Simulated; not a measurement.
# Se8Al4Li4, RPBE: a self-consistent calculation at fixed positions

Program: an electronic-structure code (development build), plane waves with its own PAW datasets. The cell is a known structure type with other elements put in, at an estimated volume, with no exact symmetry. It was generated, and needn't be a real material.

## Input

Lengths are in Å, energies in eV and positions fractional. Keys for the starting density, mixing and convergence are left out.

```yaml
crystal:
  lattice:
    - [6.76060427, -0.0767503, -0.22860934]
    - [-0.0929825, 8.54830691, -0.25822049]
    - [-0.21858349, -0.20379515, 6.63153762]
  atoms:
    - { symbol: Se, position: [0.040834, 0.095074, 0.639507] }
    - { symbol: Se, position: [0.930547, 0.883487, 0.115394] }
    - { symbol: Se, position: [0.368046, 0.635933, 0.139293] }
    - { symbol: Se, position: [0.538429, 0.380091, 0.670934] }
    - { symbol: Se, position: [0.436784, 0.154468, 0.126774] }
    - { symbol: Se, position: [0.597861, 0.876632, 0.589481] }
    - { symbol: Se, position: [0.087823, 0.652943, 0.622602] }
    - { symbol: Se, position: [0.91294, 0.366977, 0.094408] }
    - { symbol: Al, position: [0.063594, 0.170033, 0.012537] }
    - { symbol: Al, position: [0.916623, 0.899621, 0.531197] }
    - { symbol: Al, position: [0.444292, 0.6091, 0.514429] }
    - { symbol: Al, position: [0.559521, 0.373544, 0.977741] }
    - { symbol: Li, position: [0.057725, 0.62505, 0.052972] }
    - { symbol: Li, position: [0.923211, 0.383473, 0.485223] }
    - { symbol: Li, position: [0.412197, 0.116487, 0.52167] }
    - { symbol: Li, position: [0.586756, 0.872894, 0.024807] }
kpoints:
  mp_grid: { grid: [3, 2, 3], shift: [0.5, 0.5, 0.0] }
magnetization:
  spin_polarized: false
scf:
  occupations: { method: fermi_dirac, width: 0.0108 }
  lower_state_search: "off"
hamiltonian:
  pseudopotentials: { kind: paw }
  xc: rpbe
basis:
  ecutwfc: 420
```

## Result

- Free energy: -46795.9872 eV per cell, -2924.7492 eV per atom (its zero depends on the PAW datasets)
- Energy extrapolated to zero smearing: -46795.9872 eV per cell
- Valence electrons: 152
- k-points at the start of the run: 9
- Spin: not polarised

Electrons near each atom are the smooth valence density's integral over a sphere (radii in Å: Se 1.40, Al 1.40, Li 1.40). The spheres may overlap, only waves up to 11 Å⁻¹ are summed, and the values aren't ionic charges.

| Atom | Electrons |
|---|---|
| Se 1 | 15.42 |
| Se 2 | 15.04 |
| Se 3 | 15.08 |
| Se 4 | 15.40 |
| Se 5 | 15.11 |
| Se 6 | 15.23 |
| Se 7 | 15.06 |
| Se 8 | 15.38 |
| Al 9 | 2.35 |
| Al 10 | 2.91 |
| Al 11 | 2.03 |
| Al 12 | 2.54 |
| Li 13 | 3.16 |
| Li 14 | 2.51 |
| Li 15 | 2.69 |
| Li 16 | 2.69 |

Long-wave Fourier components of the smooth valence density, as the integral over the cell of the density times exp(-iG·r), in electrons:

| h k l | d, Å | Re | Im |
|---|---|---|---|
| 0 1 0 | 8.534 | 2.99 | 1.54 |
| 1 0 0 | 6.748 | 3.11 | -1.65 |
| 0 0 1 | 6.611 | 3.47 | 2.06 |
| 0 1 -1 | 5.391 | -8.19 | -8.14 |
| 1 -1 0 | 5.360 | -0.20 | 1.74 |
| 1 1 0 | 5.229 | 9.29 | 14.5 |
| 0 1 1 | 5.076 | -3.74 | -7.75 |
| 1 0 -1 | 4.891 | 6.43 | -1.55 |
| 1 0 1 | 4.570 | 0.03 | 0.55 |
| 1 1 -1 | 4.295 | 3.00 | -5.36 |
| 0 2 0 | 4.267 | -4.68 | 2.77 |
| 1 -1 -1 | 4.194 | -8.48 | -12.4 |
| 1 -1 1 | 4.133 | -0.42 | 5.30 |
| 1 1 1 | 3.932 | 2.32 | 6.04 |

This state isn't known to be the ground state.
